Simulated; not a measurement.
# F6CoSn, PBEsol: a self-consistent calculation at fixed positions

Program: an electronic-structure code (development build), plane waves with its own PAW datasets. The cell is strained, with displaced atoms. It was generated, and needn't be a real material.

## Input

Lengths are in Å, energies in eV and positions fractional. Keys for the starting density, mixing and convergence are left out.

```yaml
crystal:
  lattice:
    - [5.07468, 0.021596, -0.003644]
    - [-2.518637, 4.382933, 0.002153]
    - [-0.015716, -2.92881, 4.556532]
  atoms:
    - { symbol: F, position: [0.411815, 0.191155, 0.198099] }
    - { symbol: F, position: [0.977563, 0.377623, 0.266708] }
    - { symbol: F, position: [0.809774, 0.739835, 0.222503] }
    - { symbol: F, position: [0.503154, 0.695236, 0.733481] }
    - { symbol: F, position: [0.933679, 0.569155, 0.759704] }
    - { symbol: F, position: [0.208669, 0.213226, 0.753418] }
    - { symbol: Co, position: [0.471843, 0.966541, 0.482714] }
    - { symbol: Sn, position: [0.998483, 0.015156, 0.020953] }
kpoints:
  mp_grid: { grid: [4, 5, 4], shift: [0.0, 0.0, 0.5] }
magnetization:
  spin_polarized: false
scf:
  occupations: { method: gaussian, width: 0.0721 }
  lower_state_search: "off"
hamiltonian:
  pseudopotentials: { kind: paw }
  xc: pbesol
basis:
  ecutwfc: 420
```

## Result

- Free energy: -15839.4076 eV per cell, -1979.9259 eV per atom (its zero depends on the PAW datasets)
- Energy extrapolated to zero smearing: -15839.3787 eV per cell
- Valence electrons: 73
- k-points at the start of the run: 40
- Spin: not polarised

Electrons near each atom are the smooth valence density's integral over a sphere (radii in Å: F 0.96, Co 1.39, Sn 1.40). The spheres may overlap, only waves up to 11 Å⁻¹ are summed, and the values aren't ionic charges.

| Atom | Electrons |
|---|---|
| F 1 | 6.74 |
| F 2 | 6.80 |
| F 3 | 6.65 |
| F 4 | 6.59 |
| F 5 | 6.74 |
| F 6 | 6.62 |
| Co 7 | 15.52 |
| Sn 8 | 13.47 |

Long-wave Fourier components of the smooth valence density, as the integral over the cell of the density times exp(-iG·r), in electrons:

| h k l | d, Å | Re | Im |
|---|---|---|---|
| 0 0 1 | 4.557 | -1.69 | -2.44 |
| 1 0 0 | 4.196 | 0.31 | -2.33 |
| 0 1 -1 | 4.183 | 3.03 | 1.63 |
| 1 -1 0 | 4.171 | 1.97 | -2.35 |
| 1 0 -1 | 3.708 | 15.1 | 4.29 |
| 0 1 0 | 3.696 | 13.8 | 0.57 |
| 1 -1 1 | 3.685 | 18.3 | -0.27 |
| 1 0 1 | 2.700 | 23.4 | 0.41 |
| 0 1 -2 | 2.697 | 26.0 | 3.70 |
| 1 -1 -1 | 2.696 | 24.9 | -5.16 |
| 1 1 -1 | 2.546 | 8.31 | 1.88 |
| 2 -1 0 | 2.537 | 12.2 | -2.14 |
| 1 -2 1 | 2.527 | 2.68 | 2.16 |
| 1 0 -2 | 2.325 | -8.33 | -2.29 |

This state isn't known to be the ground state. Spin polarisation was switched off, and a magnetic state may lie much lower.
